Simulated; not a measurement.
# Mo4Na2, PBEsol with spin-orbit coupling: a self-consistent calculation at fixed positions

Program: an electronic-structure code (development build), plane waves with its own PAW datasets. The cell is a known structure type with other elements put in, then strained and with its atoms displaced. It was generated, and needn't be a real material.

## Input

Lengths are in Å, energies in eV and positions fractional. Keys for the starting density, mixing and convergence are left out.

```yaml
crystal:
  lattice:
    - [0.006731, 3.855603, 3.865032]
    - [3.745746, -0.000384, 3.872147]
    - [3.703685, 3.820656, 0.041677]
  atoms:
    - { symbol: Mo, position: [0.64525, 0.59515, 0.687769] }
    - { symbol: Mo, position: [0.124956, 0.60616, 0.613332] }
    - { symbol: Mo, position: [0.627296, 0.624062, 0.159477] }
    - { symbol: Mo, position: [0.6191, 0.113901, 0.628783] }
    - { symbol: Na, position: [0.068399, 0.975298, 0.955509] }
    - { symbol: Na, position: [0.266719, 0.284761, 0.235731] }
kpoints:
  mp_grid: { grid: [4, 4, 4], shift: [0.5, 0.0, 0.5] }
magnetization:
  noncollinear: true
  spin_orbit: true
scf:
  occupations: { method: fermi_dirac }
hamiltonian:
  pseudopotentials: { kind: paw_fr }
  xc: pbesol
basis:
  ecutwfc: 420
```

## Result

- Free energy: -22539.5971 eV per cell, -3756.5995 eV per atom (its zero depends on the PAW datasets)
- Energy extrapolated to zero smearing: -22539.5112 eV per cell
- Valence electrons: 74
- k-points at the start of the run: 32
- Spin: spinor wavefunctions, with every site's spin moment under 0.01 μB

Electrons near each atom are the smooth valence density's integral over a sphere (radii in Å: Mo 1.40, Na 1.40). The spheres may overlap, only waves up to 11 Å⁻¹ are summed, and the values aren't ionic charges.

| Atom | Electrons |
|---|---|
| Mo 1 | 12.87 |
| Mo 2 | 12.83 |
| Mo 3 | 12.80 |
| Mo 4 | 12.74 |
| Na 5 | 8.58 |
| Na 6 | 8.58 |

Long-wave Fourier components of the smooth valence density, as its integral over the cell times exp(-iG·r), in electrons:

| h k l | d, Å | Re | Im |
|---|---|---|---|
| 0 1 0 | 4.409 | -10.5 | 6.50 |
| 1 1 1 | 4.407 | -2.55 | -10.2 |
| 1 0 0 | 4.397 | -7.75 | 4.64 |
| 0 0 1 | 4.343 | -5.35 | 9.59 |
| 1 1 0 | 3.847 | -1.58 | 0.21 |
| 1 0 1 | 3.838 | -3.29 | 0.03 |
| 0 1 1 | 3.721 | 0.77 | 4.13 |
| 2 1 1 | 2.730 | 12.6 | -3.68 |
| 0 1 -1 | 2.705 | 11.7 | -0.80 |
| 1 2 1 | 2.692 | 11.8 | -1.03 |
| 1 -1 0 | 2.684 | 11.4 | -4.01 |
| 1 1 2 | 2.659 | 14.5 | 10.3 |
| 1 0 -1 | 2.658 | 11.0 | -4.03 |
| 2 2 1 | 2.325 | 11.8 | -12.3 |

This state isn't known to be the ground state.
